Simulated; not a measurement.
# Rh2Ge2, a composed functional: a self-consistent calculation at fixed positions

Program: an electronic-structure code (development build), plane waves with its own PAW datasets. The cell is a crystal's, with a point defect. It was generated, and needn't be a real material.

## Input

Lengths are in Å, energies in eV and positions fractional. Keys for the starting density, mixing and convergence are left out.

```yaml
crystal:
  lattice:
    - [-0.015723, 4.286843, -0.043362]
    - [4.28286, -0.015723, -0.02547]
    - [2.165346, 2.18966, -5.356838]
  atoms:
    - { symbol: Rh, position: [0.757378, 0.24364, 0.489485] }
    - { symbol: Rh, position: [0.272292, 0.731395, 0.508735] }
    - { symbol: Ge, position: [0.354347, 0.329139, 0.266076] }
    - { symbol: Ge, position: [0.624011, 0.632707, 0.738407] }
kpoints:
  mp_grid: { grid: [3, 3, 2], shift: [0, 0, 0] }
magnetization:
  spin_polarized: false
scf:
  occupations: { method: gaussian, width: 0.1225 }
hamiltonian:
  pseudopotentials: { kind: paw }
  xc: { preset: r2scan0, exx: 0.313 }
basis:
  ecutwfc: 500
```

## Result

The hybrid ran on the mesh above. Its free energy and density were then corrected to a 5×5×4 mesh, by adding the change that an r2SCAN run showed between the two meshes.

- Free energy: -21430.5920 eV per cell, -5357.6480 eV per atom (its zero depends on the PAW datasets)
- Valence electrons: 62
- k-points at the start of the run: 10
- Spin: not polarised

Electrons near each atom are the smooth valence density's integral over a sphere (radii in Å: Rh 1.40, Ge 1.40). The spheres may overlap, only waves up to 11 Å⁻¹ are summed, and the values aren't ionic charges.

| Atom | Electrons |
|---|---|
| Rh 1 | 16.32 |
| Rh 2 | 16.32 |
| Ge 3 | 13.00 |
| Ge 4 | 12.97 |

Long-wave Fourier components of the smooth valence density, as its integral over the cell times exp(-iG·r), in electrons:

| h k l | d, Å | Re | Im |
|---|---|---|---|
| 0 0 1 | 5.321 | -31.2 | -0.13 |
| 1 0 1 | 4.004 | -12.3 | -1.05 |
| 0 1 1 | 3.990 | -17.2 | -1.82 |
| 0 1 0 | 3.957 | -13.5 | -1.59 |
| 1 0 0 | 3.948 | -15.6 | -0.86 |
| 1 -1 0 | 3.041 | -2.05 | 2.74 |
| 1 1 1 | 3.018 | -2.67 | 3.56 |
| 1 0 2 | 2.761 | 11.1 | 0.85 |
| 0 1 2 | 2.748 | 14.6 | 1.34 |
| 0 1 -1 | 2.716 | 17.4 | 2.23 |
| 1 0 -1 | 2.706 | 14.3 | 1.22 |
| 0 0 2 | 2.661 | 1.46 | 0.71 |
| 1 1 2 | 2.651 | 19.9 | 0.06 |
| 1 -1 1 | 2.647 | 15.2 | -2.92 |

This state isn't known to be the ground state.
